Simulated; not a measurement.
# VSmO3, a composed functional: a self-consistent calculation at fixed positions

Program: an electronic-structure code (development build), plane waves with its own PAW datasets. The cell is a crystal's, with a point defect. It was generated, and needn't be a real material.

## Input

Lengths are in Å, energies in eV and positions fractional. Keys for the starting density, mixing and convergence are left out.

```yaml
crystal:
  lattice:
    - [3.866151, 0.000473, 0.000358]
    - [0.000473, 3.864977, 0.000399]
    - [0.000358, 0.000399, 3.868159]
  atoms:
    - { symbol: V, position: [0.495599, 0.507955, 0.491971] }
    - { symbol: Sm, position: [0.996256, 0.002232, 0.002669] }
    - { symbol: O, position: [0.495497, 0.495287, 0.002645] }
    - { symbol: O, position: [0.004008, 0.504221, 0.497803] }
    - { symbol: O, position: [0.495068, 0.999693, 0.505971] }
kpoints:
  mp_grid: { grid: [5, 5, 5], shift: [0.5, 0.5, 0.0] }
magnetization:
  spin_polarized: false
scf:
  occupations: { method: fermi_dirac }
  lower_state_search: standard
hamiltonian:
  pseudopotentials: { kind: paw }
  xc: { exchange: r2scan, correlation: pbesol }
basis:
  ecutwfc: 500
```

## Result

- Free energy: -12902.6997 eV per cell, -2580.5399 eV per atom (its zero depends on the PAW datasets)
- Energy extrapolated to zero smearing: -12902.6070 eV per cell
- Valence electrons: 47
- k-points at the start of the run: 63
- Spin: not polarised

Electrons near each atom are the smooth valence density's integral over a sphere (radii in Å: V 1.40, Sm 1.40, O 0.95). The spheres may overlap, only waves up to 11 Å⁻¹ are summed, and the values aren't ionic charges.

| Atom | Electrons |
|---|---|
| V 1 | 13.44 |
| Sm 2 | 13.60 |
| O 3 | 5.79 |
| O 4 | 5.79 |
| O 5 | 5.79 |

Long-wave Fourier components of the smooth valence density, as the integral over the cell of the density times exp(-iG·r), in electrons:

| h k l | d, Å | Re | Im |
|---|---|---|---|
| 0 0 1 | 3.868 | -4.01 | -0.63 |
| 1 0 0 | 3.866 | -4.03 | -0.45 |
| 0 1 0 | 3.865 | -4.03 | 0.33 |
| 1 0 1 | 2.735 | 11.3 | 0.63 |
| 0 1 1 | 2.734 | 11.3 | -0.20 |
| 1 0 -1 | 2.734 | 11.3 | 0.41 |
| 0 1 -1 | 2.734 | 11.3 | -1.29 |
| 1 1 0 | 2.734 | 11.3 | 0.23 |
| 1 -1 0 | 2.733 | 11.3 | 0.76 |
| 1 1 1 | 2.233 | 10.3 | -0.23 |
| 1 1 -1 | 2.232 | 10.3 | 0.91 |
| 1 -1 -1 | 2.232 | 10.3 | 0.40 |
| 1 -1 1 | 2.232 | 10.4 | -0.74 |
| 0 0 2 | 1.934 | 18.9 | 0.15 |

This state isn't known to be the ground state. Spin polarisation was switched off, and a magnetic state may lie much lower.
